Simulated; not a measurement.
# ScRh, HSE06: a self-consistent calculation at fixed positions

Program: an electronic-structure code (development build), plane waves with its own PAW datasets. The cell is a known structure type with other elements put in, then strained and with its atoms displaced. It was generated, and needn't be a real material.

## Input

Lengths are in Å, energies in eV and positions fractional. Keys for the starting density, mixing and convergence are left out.

```yaml
crystal:
  lattice:
    - [3.297155, 0.005916, 0.000708]
    - [0.005916, 3.251558, -0.011218]
    - [0.000708, -0.011218, 3.249824]
  atoms:
    - { symbol: Sc, position: [0.46114, 0.480462, 0.539973] }
    - { symbol: Rh, position: [0.010407, 0.971129, 0.025234] }
kpoints:
  mp_grid: { grid: [4, 4, 4], shift: [0, 0, 0] }
magnetization:
  spin_polarized: false
scf:
  occupations: { method: fermi_dirac }
hamiltonian:
  pseudopotentials: { kind: paw }
  xc: hse06
basis:
  ecutwfc: 420
```

## Result

The hybrid ran on the mesh above. Its free energy and density were then corrected to a 6×6×6 mesh, by adding the change that a PBE run showed between the two meshes.

- Free energy: -8543.0125 eV per cell, -4271.5063 eV per atom (its zero depends on the PAW datasets)
- Valence electrons: 28
- k-points at the start of the run: 36
- Spin: not polarised

Electrons near each atom are the smooth valence density's integral over a sphere (radii in Å: Sc 1.40, Rh 1.40). The spheres may overlap, only waves up to 11 Å⁻¹ are summed, and the values aren't ionic charges.

| Atom | Electrons |
|---|---|
| Sc 1 | 9.59 |
| Rh 2 | 16.29 |

Long-wave Fourier components of the smooth valence density, as the integral over the cell of the density times exp(-iG·r), in electrons:

| h k l | d, Å | Re | Im |
|---|---|---|---|
| 1 0 0 | 3.297 | 5.01 | -2.42 |
| 0 1 0 | 3.252 | 4.64 | 1.26 |
| 0 0 1 | 3.250 | 4.85 | -0.14 |
| 1 1 0 | 2.319 | 12.6 | 2.68 |
| 1 0 1 | 2.315 | 12.8 | -1.85 |
| 1 0 -1 | 2.314 | 12.3 | 3.04 |
| 1 -1 0 | 2.311 | 12.7 | -1.41 |
| 0 1 -1 | 2.307 | 12.1 | 4.46 |
| 0 1 1 | 2.291 | 12.8 | -0.42 |
| 1 1 -1 | 1.892 | 2.74 | -0.53 |
| 1 -1 1 | 1.888 | 1.82 | -1.88 |
| 1 1 1 | 1.884 | 2.28 | -0.68 |
| 1 -1 -1 | 1.879 | 2.47 | -1.86 |
| 2 0 0 | 1.649 | 7.21 | 0.75 |

This state isn't known to be the ground state.
